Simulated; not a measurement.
# I2Am2O2, LC-ωPBE: a self-consistent calculation at fixed positions

Program: an electronic-structure code (development build), plane waves with its own PAW datasets. The cell matches entry 4031506 of the Crystallography Open Database, at 1.041 times its volume per atom.

## Input

Lengths are in Å, energies in eV and positions fractional. Keys for the starting density, mixing and convergence are left out.

```yaml
crystal:
  lattice:
    - [4.064761, 0.0, 0.0]
    - [0.0, 4.064761, 0.0]
    - [0.0, 0.0, 9.327365]
  atoms:
    - { symbol: I, position: [0.25, 0.25, 0.649] }
    - { symbol: I, position: [0.75, 0.75, 0.351] }
    - { symbol: Am, position: [0.25, 0.25, 0.206], spin: 6.0 }
    - { symbol: Am, position: [0.75, 0.75, 0.794], spin: 6.0 }
    - { symbol: O, position: [0.75, 0.25, 0.0] }
    - { symbol: O, position: [0.25, 0.75, 0.0] }
kpoints:
  mp_grid: { grid: [5, 5, 2], shift: [0, 0, 0] }
magnetization:
  spin_polarized: true
scf:
  occupations: { method: gaussian, width: 0.0452 }
hamiltonian:
  pseudopotentials: { kind: paw }
  xc: lc_wpbe
basis:
  ecutwfc: 420
```

## Result

- Free energy: -47361.8479 eV per cell, -7893.6413 eV per atom (its zero depends on the PAW datasets)
- Energy extrapolated to zero smearing: -47361.8479 eV per cell
- Valence electrons: 80
- k-points at the start of the run: 12
- Spin: collinear
- Total spin moment of the cell: about 12.0 μB

Electrons near each atom are the smooth valence density's integral over a sphere (radii in Å: I 1.40, Am 1.40, O 0.95). The spheres may overlap, only waves up to 11 Å⁻¹ are summed, and the values aren't ionic charges. The spin moments are the program's own, from other spheres that don't overlap.

| Atom | Electrons | Spin moment, μB |
|---|---|---|
| I 1 | 15.24 | -0.02 |
| I 2 | 15.24 | -0.02 |
| Am 3 | 14.40 | 6.47 |
| Am 4 | 14.40 | 6.47 |
| O 5 | 5.36 | -0.93 |
| O 6 | 5.36 | -0.93 |

Long-wave Fourier components of the smooth valence density, as the integral over the cell of the density times exp(-iG·r), in electrons:

| h k l | d, Å | Re | Im |
|---|---|---|---|
| 0 0 1 | 9.327 | 1.31 | 0.00 |
| 0 0 2 | 4.664 | -18.4 | 0.00 |
| 0 1 1 | 3.726 | -1.34 | 0.00 |
| 0 1 -1 | 3.726 | 1.34 | 0.00 |
| 1 0 1 | 3.726 | -1.34 | 0.00 |
| 1 0 -1 | 3.726 | 1.34 | 0.00 |
| 0 0 3 | 3.109 | 15.3 | 0.00 |
| 0 1 2 | 3.064 | -29.1 | 0.00 |
| 0 1 -2 | 3.064 | 29.1 | 0.00 |
| 1 0 2 | 3.064 | -29.1 | 0.00 |
| 1 0 -2 | 3.064 | 29.1 | 0.00 |
| 1 1 0 | 2.874 | -27.6 | 0.00 |
| 1 -1 0 | 2.874 | 27.6 | 0.00 |
| 1 1 1 | 2.747 | 15.0 | 0.00 |

This state isn't known to be the ground state. An open f shell has many self-consistent states, and a run often ends in a higher one.
